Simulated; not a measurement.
# Pr4N2Al6, a composed functional: a self-consistent calculation at fixed positions

Program: an electronic-structure code (development build), plane waves with its own PAW datasets. The cell is a known structure type with other elements put in, at an estimated volume. It was generated, and needn't be a real material.

## Input

Lengths are in Å, energies in eV and positions fractional. Keys for the starting density, mixing and convergence are left out.

```yaml
crystal:
  lattice:
    - [6.243715, 0.0, 0.0]
    - [-3.121857, 5.40722, 0.0]
    - [0.0, 0.0, 9.93913]
  atoms:
    - { symbol: Pr, position: [0.3333, 0.6667, 0.05962] }
    - { symbol: Pr, position: [0.6666, 0.3333, 0.55962] }
    - { symbol: Pr, position: [0.3333, 0.6667, 0.44038] }
    - { symbol: Pr, position: [0.6667, 0.3334, 0.94038] }
    - { symbol: "N", position: [0.0, 0.0, 0.0] }
    - { symbol: "N", position: [0.0, 0.0, 0.5] }
    - { symbol: Al, position: [0.8336, 0.6672, 0.25] }
    - { symbol: Al, position: [0.1664, 0.8336, 0.75] }
    - { symbol: Al, position: [0.3328, 0.1664, 0.25] }
    - { symbol: Al, position: [0.1664, 0.3328, 0.75] }
    - { symbol: Al, position: [0.8336, 0.1664, 0.25] }
    - { symbol: Al, position: [0.6672, 0.8336, 0.75] }
kpoints:
  mp_grid: { grid: [4, 4, 2], shift: [0.0, 0.0, 0.5] }
magnetization:
  spin_polarized: false
scf:
  occupations: { method: fermi_dirac }
  lower_state_search: "off"
hamiltonian:
  pseudopotentials: { kind: paw }
  xc: { exchange: { pbe: 0.83, slater: 0.17 }, correlation: lda }
basis:
  ecutwfc: 420
```

## Result

- Free energy: -31870.0319 eV per cell, -2655.8360 eV per atom (its zero depends on the PAW datasets)
- Energy extrapolated to zero smearing: -31868.9346 eV per cell
- Valence electrons: 80
- k-points at the start of the run: 10
- Spin: not polarised

Electrons near each atom are the smooth valence density's integral over a sphere (radii in Å: Pr 1.40, N 1.02, Al 1.40). The spheres may overlap, only waves up to 11 Å⁻¹ are summed, and the values aren't ionic charges.

| Atom | Electrons |
|---|---|
| Pr 1 | 10.36 |
| Pr 2 | 10.36 |
| Pr 3 | 10.36 |
| Pr 4 | 10.36 |
| N 5 | 4.26 |
| N 6 | 4.26 |
| Al 7 | 1.73 |
| Al 8 | 1.73 |
| Al 9 | 1.73 |
| Al 10 | 1.73 |
| Al 11 | 1.73 |
| Al 12 | 1.73 |

Long-wave Fourier components of the smooth valence density, as its integral over the cell times exp(-iG·r), in electrons:

| h k l | d, Å | Re | Im |
|---|---|---|---|
| 0 1 0 | 5.407 | -8.28 | 0.00 |
| 1 0 0 | 5.407 | -8.28 | 0.00 |
| 1 -1 0 | 5.407 | -8.29 | -0.01 |
| 0 0 2 | 4.970 | 25.5 | 0.00 |
| 0 1 1 | 4.750 | 8.51 | 0.00 |
| 0 1 -1 | 4.750 | -8.52 | 0.00 |
| 1 0 1 | 4.750 | -8.51 | 0.00 |
| 1 0 -1 | 4.750 | 8.52 | 0.00 |
| 1 -1 1 | 4.750 | 8.51 | 0.00 |
| 1 -1 -1 | 4.750 | -8.51 | 0.00 |
| 0 1 2 | 3.659 | -3.31 | 0.00 |
| 0 1 -2 | 3.659 | -3.31 | 0.00 |
| 1 0 2 | 3.659 | -3.31 | 0.00 |
| 1 0 -2 | 3.659 | -3.31 | 0.00 |

This state isn't known to be the ground state.
